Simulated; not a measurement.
# Pd2Cl4, PBE: a self-consistent calculation at fixed positions

Program: an electronic-structure code (development build), plane waves with its own PAW datasets. The cell is strained, with displaced atoms. It was generated, and needn't be a real material.

## Input

Lengths are in Å, energies in eV and positions fractional. Keys for the starting density, mixing and convergence are left out.

```yaml
crystal:
  lattice:
    - [3.683772, 0.048276, -0.076494]
    - [0.042321, 3.281925, -0.011969]
    - [-0.220847, -0.039417, 11.211284]
  atoms:
    - { symbol: Pd, position: [0.983553, 0.48358, 0.005112] }
    - { symbol: Pd, position: [0.500945, 0.014164, 0.497827] }
    - { symbol: Cl, position: [0.17881, 0.001303, 0.134853] }
    - { symbol: Cl, position: [0.338874, 0.497207, 0.630658] }
    - { symbol: Cl, position: [0.662487, 0.505638, 0.37606] }
    - { symbol: Cl, position: [0.817214, 0.006955, 0.857829] }
kpoints:
  mp_grid: { grid: [5, 6, 2], shift: [0.5, 0.5, 0.0] }
magnetization:
  spin_polarized: true
scf:
  occupations: { method: fermi_dirac }
hamiltonian:
  pseudopotentials: { kind: paw }
  xc: pbe
basis:
  ecutwfc: 420
```

## Result

- Free energy: -18266.0646 eV per cell, -3044.3441 eV per atom (its zero depends on the PAW datasets)
- Energy extrapolated to zero smearing: -18266.0597 eV per cell
- Valence electrons: 64
- k-points at the start of the run: 30
- Spin: collinear, with every site's spin moment under 0.01 μB

Electrons near each atom are the smooth valence density's integral over a sphere (radii in Å: Pd 1.40, Cl 1.28). The spheres may overlap, only waves up to 11 Å⁻¹ are summed, and the values aren't ionic charges.

| Atom | Electrons |
|---|---|
| Pd 1 | 17.34 |
| Pd 2 | 17.55 |
| Cl 3 | 6.28 |
| Cl 4 | 6.27 |
| Cl 5 | 6.36 |
| Cl 6 | 6.19 |

Long-wave Fourier components of the smooth valence density, as its integral over the cell times exp(-iG·r), in electrons:

| h k l | d, Å | Re | Im |
|---|---|---|---|
| 0 0 1 | 11.204 | -0.69 | -0.38 |
| 0 0 2 | 5.602 | 29.0 | -0.64 |
| 0 0 3 | 3.735 | -1.18 | -2.76 |
| 1 0 0 | 3.681 | -0.97 | 1.50 |
| 1 0 -1 | 3.539 | 31.7 | 1.37 |
| 1 0 1 | 3.456 | 29.9 | 0.67 |
| 0 1 0 | 3.281 | 0.01 | -2.54 |
| 0 1 -1 | 3.154 | -14.2 | -0.56 |
| 0 1 1 | 3.143 | -13.8 | -0.12 |
| 1 0 -2 | 3.135 | 11.9 | 2.43 |
| 1 0 2 | 3.021 | -12.3 | 0.05 |
| 0 1 -2 | 2.839 | -0.75 | -3.06 |
| 0 1 2 | 2.823 | -0.95 | -1.12 |
| 0 0 4 | 2.801 | 9.74 | -0.84 |

This state isn't known to be the ground state.
